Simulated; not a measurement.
# Ge2, r2SCAN with spin-orbit coupling: a self-consistent calculation at fixed positions

Program: an electronic-structure code (development build), plane waves with its own PAW datasets. The cell is a known structure type with other elements put in, then strained and with its atoms displaced. It was generated, and needn't be a real material.

## Input

Lengths are in Å, energies in eV and positions fractional. Keys for the starting density, mixing and convergence are left out.

```yaml
crystal:
  lattice:
    - [2.652855, -0.045961, -0.005786]
    - [-1.366231, 2.404468, 0.030806]
    - [-0.009338, 0.052016, 4.274385]
  atoms:
    - { symbol: Ge, position: [0.378285, 0.654492, 0.22222] }
    - { symbol: Ge, position: [0.624335, 0.302855, 0.78638] }
kpoints:
  mp_grid: { grid: [8, 7, 4], shift: [0.0, 0.0, 0.5] }
magnetization:
  noncollinear: true
  spin_orbit: true
scf:
  occupations: { method: gaussian, width: 0.0945 }
hamiltonian:
  pseudopotentials: { kind: paw_fr }
  xc: r2scan
basis:
  ecutwfc: 500
```

## Result

- Free energy: -8597.5718 eV per cell, -4298.7859 eV per atom (its zero depends on the PAW datasets)
- Energy extrapolated to zero smearing: -8597.5693 eV per cell
- Valence electrons: 28
- k-points at the start of the run: 112
- Spin: spinor wavefunctions, with every site's spin moment under 0.01 μB

Electrons near each atom are the smooth valence density's integral over a sphere (radii in Å: Ge 1.40). The spheres may overlap, only waves up to 11 Å⁻¹ are summed, and the values aren't ionic charges.

| Atom | Electrons |
|---|---|
| Ge 1 | 13.46 |
| Ge 2 | 13.46 |

Long-wave Fourier components of the smooth valence density, as its integral over the cell times exp(-iG·r), in electrons:

| h k l | d, Å | Re | Im |
|---|---|---|---|
| 0 0 1 | 4.274 | 4.55 | -0.12 |
| 0 1 0 | 2.380 | -7.42 | -1.00 |
| 1 -1 0 | 2.351 | -4.92 | 0.70 |
| 1 0 0 | 2.284 | -11.6 | 0.10 |
| 0 0 2 | 2.137 | -14.1 | 0.76 |
| 0 1 1 | 2.101 | 11.8 | 1.27 |
| 1 -1 -1 | 2.073 | -14.8 | 1.72 |
| 0 1 -1 | 2.058 | -14.2 | -2.31 |
| 1 -1 1 | 2.047 | 12.8 | -2.18 |
| 1 0 1 | 2.021 | -12.2 | 0.43 |
| 1 0 -1 | 2.007 | 7.87 | 0.15 |
| 0 1 2 | 1.609 | 9.13 | 0.73 |
| 1 -1 -2 | 1.593 | -1.12 | 0.10 |
| 0 1 -2 | 1.571 | 0.72 | 0.14 |

This state isn't known to be the ground state.
